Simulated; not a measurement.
# CdN2Br2, PBE: a self-consistent calculation at fixed positions

Program: an electronic-structure code (development build), plane waves with its own PAW datasets. The cell is disordered. It was generated, and needn't be a real material.

## Input

Lengths are in Å, energies in eV and positions fractional. Keys for the starting density, mixing and convergence are left out.

```yaml
crystal:
  lattice:
    - [5.130142, 0.683855, 0.556178]
    - [0.083351, 5.487591, -0.911302]
    - [0.789475, -0.605479, 5.621768]
  atoms:
    - { symbol: Cd, position: [0.592577, 0.12472, 0.28717] }
    - { symbol: "N", position: [0.402938, 0.702576, 0.659606] }
    - { symbol: "N", position: [0.16834, 0.140466, 0.976121] }
    - { symbol: Br, position: [0.937187, 0.447659, 0.696278] }
    - { symbol: Br, position: [0.169209, 0.67866, 0.223309] }
kpoints:
  mp_grid: { grid: [4, 4, 4], shift: [0.5, 0.0, 0.5] }
magnetization:
  spin_polarized: false
scf:
  occupations: { method: fermi_dirac }
  lower_state_search: "off"
hamiltonian:
  pseudopotentials: { kind: paw }
  xc: pbe
basis:
  ecutwfc: 420
```

## Result

- Free energy: -14576.9358 eV per cell, -2915.3872 eV per atom (its zero depends on the PAW datasets)
- Energy extrapolated to zero smearing: -14576.8210 eV per cell
- Valence electrons: 44
- k-points at the start of the run: 32
- Spin: not polarised

Electrons near each atom are the smooth valence density's integral over a sphere (radii in Å: Cd 1.40, N 1.02, Br 1.40). The spheres may overlap, only waves up to 11 Å⁻¹ are summed, and the values aren't ionic charges.

| Atom | Electrons |
|---|---|
| Cd 1 | 18.29 |
| N 2 | 4.04 |
| N 3 | 4.05 |
| Br 4 | 5.76 |
| Br 5 | 5.77 |

Long-wave Fourier components of the smooth valence density, as its integral over the cell times exp(-iG·r), in electrons:

| h k l | d, Å | Re | Im |
|---|---|---|---|
| 0 0 1 | 5.298 | -2.82 | -12.5 |
| 0 1 0 | 5.259 | 6.42 | -8.25 |
| 1 0 0 | 4.967 | -8.30 | 0.60 |
| 0 1 -1 | 4.471 | 10.1 | 12.6 |
| 1 0 1 | 4.248 | 11.3 | 6.74 |
| 1 1 0 | 4.034 | -2.20 | 9.85 |
| 1 -1 1 | 3.429 | 2.34 | 11.8 |
| 1 -1 0 | 3.298 | -18.0 | -0.61 |
| 0 1 1 | 3.270 | -7.04 | -13.0 |
| 1 1 -1 | 3.227 | -20.9 | -4.82 |
| 1 0 -1 | 3.213 | -0.63 | -15.0 |
| 1 1 1 | 3.193 | 19.0 | -3.17 |
| 0 1 -2 | 2.720 | -10.6 | -3.70 |
| 0 2 -1 | 2.704 | 13.3 | -0.82 |

This state isn't known to be the ground state.
